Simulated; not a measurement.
# La2Bi2Zn, PBE: a self-consistent calculation at fixed positions

Program: an electronic-structure code (development build), plane waves with its own PAW datasets. The cell is a crystal's, with a point defect. It was generated, and needn't be a real material.

## Input

Lengths are in Å, energies in eV and positions fractional. Keys for the starting density, mixing and convergence are left out.

```yaml
crystal:
  lattice:
    - [-3.280355, 6.678421, 3.049373]
    - [3.628621, -0.08131, 3.560258]
    - [3.45758, 3.382957, 0.089731]
  atoms:
    - { symbol: La, position: [0.99782, 0.999304, 0.993325] }
    - { symbol: La, position: [0.502872, 0.49797, 0.00116] }
    - { symbol: Bi, position: [0.245452, 0.750623, 0.506583] }
    - { symbol: Bi, position: [0.748882, 0.24167, 0.518102] }
    - { symbol: Zn, position: [0.141088, 0.438742, 0.257381] }
kpoints:
  mp_grid: { grid: [3, 4, 5], shift: [0.0, 0.5, 0.0] }
magnetization:
  spin_polarized: false
scf:
  occupations: { method: fermi_dirac }
  lower_state_search: "off"
hamiltonian:
  pseudopotentials: { kind: paw }
  xc: pbe
basis:
  ecutwfc: 420
```

## Result

- Free energy: -40615.3441 eV per cell, -8123.0688 eV per atom (its zero depends on the PAW datasets)
- Energy extrapolated to zero smearing: -40615.3070 eV per cell
- Valence electrons: 64
- k-points at the start of the run: 30
- Spin: not polarised

Electrons near each atom are the smooth valence density's integral over a sphere (radii in Å: La 1.40, Bi 1.40, Zn 1.40). The spheres may overlap, only waves up to 11 Å⁻¹ are summed, and the values aren't ionic charges.

| Atom | Electrons |
|---|---|
| La 1 | 8.22 |
| La 2 | 8.20 |
| Bi 3 | 12.99 |
| Bi 4 | 12.99 |
| Zn 5 | 11.48 |

Long-wave Fourier components of the smooth valence density, as its integral over the cell times exp(-iG·r), in electrons:

| h k l | d, Å | Re | Im |
|---|---|---|---|
| 1 0 0 | 7.470 | 7.38 | -8.38 |
| 0 1 0 | 4.248 | -8.52 | -3.81 |
| 0 1 1 | 4.242 | -3.10 | 9.61 |
| 1 -1 0 | 4.128 | -11.6 | 9.33 |
| 1 0 1 | 4.104 | -8.83 | -5.23 |
| 1 1 1 | 3.997 | -3.64 | 9.25 |
| 0 0 1 | 3.864 | -9.03 | -7.74 |
| 2 0 0 | 3.735 | -10.5 | -9.89 |
| 1 -1 -1 | 3.443 | 19.4 | -2.04 |
| 2 0 1 | 3.378 | 18.6 | 1.64 |
| 1 1 0 | 3.372 | 19.4 | 5.13 |
| 2 -1 0 | 3.197 | 4.04 | 7.43 |
| 2 1 1 | 3.079 | 8.03 | 1.50 |
| 1 0 -1 | 3.010 | 6.69 | 5.54 |

This state isn't known to be the ground state.
